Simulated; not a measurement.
# PbTi6O8, r2SCAN: a self-consistent calculation at fixed positions

Program: an electronic-structure code (development build), plane waves with its own PAW datasets. The cell is a known structure type with other elements put in, at an estimated volume. It was generated, and needn't be a real material.

## Input

Lengths are in Å, energies in eV and positions fractional. Keys for the starting density, mixing and convergence are left out.

```yaml
crystal:
  lattice:
    - [0.0, 4.429861, 4.429861]
    - [4.429861, 0.0, 4.429861]
    - [4.429861, 4.429861, 0.0]
  atoms:
    - { symbol: Pb, position: [0.0, 0.0, 0.0] }
    - { symbol: Ti, position: [0.5, 0.0, 0.0] }
    - { symbol: Ti, position: [0.5, 0.0, 0.5] }
    - { symbol: Ti, position: [0.0, 0.5, 0.5] }
    - { symbol: Ti, position: [0.0, 0.5, 0.0] }
    - { symbol: Ti, position: [0.5, 0.5, 0.0] }
    - { symbol: Ti, position: [0.0, 0.0, 0.5] }
    - { symbol: O, position: [0.25, 0.25, 0.25] }
    - { symbol: O, position: [0.75, 0.75, 0.75] }
    - { symbol: O, position: [0.748, 0.252, 0.252] }
    - { symbol: O, position: [0.252, 0.748, 0.252] }
    - { symbol: O, position: [0.252, 0.748, 0.748] }
    - { symbol: O, position: [0.748, 0.252, 0.748] }
    - { symbol: O, position: [0.252, 0.252, 0.748] }
    - { symbol: O, position: [0.748, 0.748, 0.252] }
kpoints:
  mp_grid: { grid: [4, 4, 4], shift: [0.0, 0.0, 0.0] }
magnetization:
  spin_polarized: false
scf:
  occupations: { method: fermi_dirac }
  lower_state_search: "off"
hamiltonian:
  pseudopotentials: { kind: paw }
  xc: r2scan
basis:
  ecutwfc: 500
```

## Result

- Free energy: -31506.3439 eV per cell, -2100.4229 eV per atom (its zero depends on the PAW datasets)
- Energy extrapolated to zero smearing: -31506.1455 eV per cell
- Valence electrons: 134
- k-points at the start of the run: 8
- Spin: not polarised

Electrons near each atom are the smooth valence density's integral over a sphere (radii in Å: Pb 1.40, Ti 1.40, O 0.95). The spheres may overlap, only waves up to 11 Å⁻¹ are summed, and the values aren't ionic charges.

| Atom | Electrons |
|---|---|
| Pb 1 | 12.51 |
| Ti 2 | 10.95 |
| Ti 3 | 10.95 |
| Ti 4 | 10.95 |
| Ti 5 | 10.95 |
| Ti 6 | 10.95 |
| Ti 7 | 10.95 |
| O 8 | 5.74 |
| O 9 | 5.74 |
| O 10 | 5.71 |
| O 11 | 5.71 |
| O 12 | 5.71 |
| O 13 | 5.71 |
| O 14 | 5.71 |
| O 15 | 5.71 |

Long-wave Fourier components of the smooth valence density, as its integral over the cell times exp(-iG·r), in electrons:

| h k l | d, Å | Re | Im |
|---|---|---|---|
| 0 0 1 | 5.115 | 10.4 | 0.00 |
| 0 1 0 | 5.115 | 10.4 | 0.00 |
| 1 0 0 | 5.115 | 10.4 | 0.00 |
| 1 1 1 | 5.115 | 10.4 | 0.00 |
| 0 1 1 | 4.430 | -8.02 | 0.00 |
| 1 0 1 | 4.430 | -8.02 | 0.00 |
| 1 1 0 | 4.430 | -8.02 | 0.00 |
| 0 1 -1 | 3.132 | -7.08 | 0.00 |
| 1 0 -1 | 3.132 | -7.08 | 0.00 |
| 1 1 2 | 3.132 | -7.08 | 0.00 |
| 1 2 1 | 3.132 | -7.08 | 0.00 |
| 1 -1 0 | 3.132 | -7.08 | 0.00 |
| 2 1 1 | 3.132 | -7.08 | 0.00 |
| 0 1 2 | 2.671 | 6.68 | 0.00 |

This state isn't known to be the ground state.
